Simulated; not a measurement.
# NaCrS2, r2SCAN0: a self-consistent calculation at fixed positions

Program: an electronic-structure code (development build), plane waves with its own PAW datasets. The cell is strained, with displaced atoms. It was generated, and needn't be a real material.

## Input

Lengths are in Å, energies in eV and positions fractional. Keys for the starting density, mixing and convergence are left out.

```yaml
crystal:
  lattice:
    - [3.632273, -0.002073, -0.000516]
    - [-1.817932, 3.145981, 0.0027]
    - [-1.817672, 1.05447, 6.592957]
  atoms:
    - { symbol: Na, position: [0.504544, 0.504311, 0.507117] }
    - { symbol: Cr, position: [0.994044, 0.008923, 0.994436], spin: 3.0 }
    - { symbol: S, position: [0.2669, 0.727669, 0.79456] }
    - { symbol: S, position: [0.734062, 0.267292, 0.196627] }
kpoints:
  mp_grid: { grid: [4, 4, 2], shift: [0, 0, 0] }
magnetization:
  spin_polarized: true
scf:
  occupations: { method: fermi_dirac }
hamiltonian:
  pseudopotentials: { kind: paw }
  xc: r2scan0
basis:
  ecutwfc: 500
```

## Result

The hybrid ran on the mesh above. Its free energy and density were then corrected to a 6×6×3 mesh, by adding the change that an r2SCAN run showed between the two meshes.

- Free energy: -6685.9522 eV per cell, -1671.4880 eV per atom (its zero depends on the PAW datasets)
- Valence electrons: 35
- k-points at the start of the run: 20
- Spin: collinear
- Total spin moment of the cell: about 3.0 μB

Electrons near each atom are the smooth valence density's integral over a sphere (radii in Å: Na 1.40, Cr 1.40, S 1.32). The spheres may overlap, only waves up to 11 Å⁻¹ are summed, and the values aren't ionic charges. The spin moments are the program's own, from other spheres that don't overlap.

| Atom | Electrons | Spin moment, μB |
|---|---|---|
| Na 1 | 8.27 | 0.00 |
| Cr 2 | 13.09 | 2.94 |
| S 3 | 5.45 | -0.10 |
| S 4 | 5.42 | -0.11 |

Long-wave Fourier components of the smooth valence density, as the integral over the cell of the density times exp(-iG·r), in electrons:

| h k l | d, Å | Re | Im |
|---|---|---|---|
| 0 0 1 | 6.592 | 7.49 | 0.89 |
| 0 0 2 | 3.296 | 11.6 | -0.22 |
| 1 -1 -1 | 3.108 | 2.27 | 0.28 |
| 1 0 0 | 3.105 | 2.14 | 0.54 |
| 0 1 0 | 3.105 | 2.01 | -0.35 |
| 0 1 1 | 2.998 | 10.6 | -0.92 |
| 1 -1 0 | 2.998 | 10.7 | 0.97 |
| 1 0 -1 | 2.996 | 10.7 | 0.30 |
| 1 -1 -2 | 2.656 | 18.7 | 0.47 |
| 1 0 1 | 2.654 | 18.6 | 0.25 |
| 0 1 -1 | 2.652 | 18.5 | -0.71 |
| 0 1 2 | 2.463 | 0.37 | 0.69 |
| 1 -1 1 | 2.461 | 0.13 | 1.30 |
| 1 0 -2 | 2.461 | 0.28 | -0.52 |

This state isn't known to be the ground state. The atoms' spin moments are those before the correction to the finer mesh. A hybrid can settle in a wrong state on a partly filled d or f shell, so these values are doubtful.
